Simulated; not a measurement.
# S2, PBE: a self-consistent calculation at fixed positions

Program: an electronic-structure code (development build), plane waves with its own PAW datasets. The system is an isolated atom, molecule or cluster in a periodic box.

## Input

Lengths are in Å, energies in eV and positions fractional. Keys for the starting density, mixing and convergence are left out.

```yaml
crystal:
  lattice:
    - [8.407809, 0.0, 0.0]
    - [0.0, 8.197689, 0.0]
    - [0.0, 0.0, 8.446089]
  atoms:
    - { symbol: S, position: [0.09558, 0.691896, 0.251808] }
    - { symbol: S, position: [0.908402, 0.52625, 0.280897] }
kpoints:
  mp_grid: { grid: [1, 1, 1], shift: [0.0, 0.0, 0.0] }
magnetization:
  spin_polarized: false
scf:
  occupations: { method: fermi_dirac }
  lower_state_search: "off"
hamiltonian:
  pseudopotentials: { kind: paw }
  xc: pbe
basis:
  ecutwfc: 420
```

## Result

- Free energy: -1802.2840 eV per cell, -901.1420 eV per atom (its zero depends on the PAW datasets)
- Energy extrapolated to zero smearing: -1802.1454 eV per cell
- Valence electrons: 12
- k-points at the start of the run: 1
- Spin: not polarised

Electrons near each atom are the smooth valence density's integral over a sphere (radii in Å: S 1.32). The spheres may overlap, only waves up to 11 Å⁻¹ are summed, and the values aren't ionic charges.

| Atom | Electrons |
|---|---|
| S 1 | 5.05 |
| S 2 | 5.05 |

Long-wave Fourier components of the smooth valence density, as its integral over the cell times exp(-iG·r), in electrons:

| h k l | d, Å | Re | Im |
|---|---|---|---|
| 0 0 1 | 8.446 | -1.09 | -10.6 |
| 1 0 0 | 8.408 | 8.94 | -0.11 |
| 0 1 0 | 8.198 | -7.16 | 5.86 |
| 1 0 1 | 5.959 | -0.97 | -8.36 |
| 1 0 -1 | 5.959 | -0.67 | 7.45 |
| 0 1 1 | 5.883 | 6.12 | 6.09 |
| 0 1 -1 | 5.883 | -4.30 | -6.52 |
| 1 1 0 | 5.870 | -3.33 | 2.79 |
| 1 -1 0 | 5.870 | -7.37 | -5.87 |
| 1 1 1 | 4.820 | 3.27 | 3.17 |
| 1 1 -1 | 4.820 | -1.78 | -2.63 |
| 1 -1 1 | 4.820 | -4.55 | 7.09 |
| 1 -1 -1 | 4.820 | 5.83 | -5.95 |
| 0 0 2 | 4.223 | -7.33 | 1.53 |

This state isn't known to be the ground state.
